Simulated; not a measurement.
# BrSmO4Bi2, a composed functional: a self-consistent calculation at fixed positions

Program: an electronic-structure code (development build), plane waves with its own PAW datasets. The cell is a slab in vacuum. It was generated, and needn't be a real material.

## Input

Lengths are in Å, energies in eV and positions fractional. Keys for the starting density, mixing and convergence are left out.

```yaml
crystal:
  lattice:
    - [3.901571, 0.0, 0.0]
    - [-0.050708, -3.875565, 0.0]
    - [0.0, 0.0, 24.14304372]
  atoms:
    - { symbol: Br, position: [0.992015, 0.007622, 0.35206829] }
    - { symbol: Sm, position: [0.975983, 0.987817, 0.54129239] }
    - { symbol: O, position: [0.979644, 0.453143, 0.47706731] }
    - { symbol: O, position: [0.468085, 0.957553, 0.48665679] }
    - { symbol: O, position: [0.938516, 0.461283, 0.59226129] }
    - { symbol: O, position: [0.523667, 0.911444, 0.59029577] }
    - { symbol: Bi, position: [0.576766, 0.435404, 0.42634092] }
    - { symbol: Bi, position: [0.48794, 0.492471, 0.64793172] }
kpoints:
  mp_grid: { grid: [5, 5, 1], shift: [0.5, 0.0, 0.0] }
magnetization:
  spin_polarized: true
scf:
  occupations: { method: fermi_dirac }
hamiltonian:
  pseudopotentials: { kind: paw }
  xc: { exchange: { pbe: 0.88, b88: 0.12 }, correlation: pbe }
efield:
  axis: 3
  dipole_correction: true
  amplitude: -0.102
basis:
  ecutwfc: 420
```

## Result

- Free energy: -38108.0272 eV per cell, -4763.5034 eV per atom (its zero depends on the PAW datasets)
- Energy extrapolated to zero smearing: -38107.9064 eV per cell
- Valence electrons: 77
- k-points at the start of the run: 13
- Spin: collinear
- Total spin moment of the cell: about 4.7 μB

Electrons near each atom are the smooth valence density's integral over a sphere (radii in Å: Br 1.40, Sm 1.40, O 0.95, Bi 1.40). The spheres may overlap, only waves up to 11 Å⁻¹ are summed, and the values aren't ionic charges. The spin moments are the program's own, from other spheres that don't overlap.

| Atom | Electrons | Spin moment, μB |
|---|---|---|
| Br 1 | 6.02 | -0.04 |
| Sm 2 | 13.87 | 4.72 |
| O 3 | 5.69 | -0.11 |
| O 4 | 5.59 | -0.19 |
| O 5 | 5.65 | -0.03 |
| O 6 | 5.67 | -0.04 |
| Bi 7 | 12.73 | -0.01 |
| Bi 8 | 12.71 | 0.02 |

Long-wave Fourier components of the smooth valence density, as its integral over the cell times exp(-iG·r), in electrons:

| h k l | d, Å | Re | Im |
|---|---|---|---|
| 0 0 1 | 24.143 | -63.4 | 8.86 |
| 0 0 2 | 12.072 | 32.3 | -11.6 |
| 0 0 3 | 8.048 | -3.49 | 7.05 |
| 0 0 4 | 6.036 | -9.09 | 0.52 |
| 0 0 5 | 4.829 | 6.71 | -5.67 |
| 0 0 6 | 4.024 | -0.24 | 5.86 |
| 1 0 0 | 3.901 | -3.96 | 7.89 |
| 0 1 0 | 3.876 | -4.50 | -2.38 |
| 1 0 1 | 3.851 | 2.03 | -12.1 |
| 1 0 -1 | 3.851 | 0.22 | -2.10 |
| 0 1 1 | 3.827 | -1.10 | -2.53 |
| 0 1 -1 | 3.827 | 4.03 | 6.35 |
| 1 0 2 | 3.712 | 4.02 | 6.69 |
| 1 0 -2 | 3.712 | 6.38 | 2.90 |

This state isn't known to be the ground state. An open f shell has many self-consistent states, and a run often ends in a higher one.
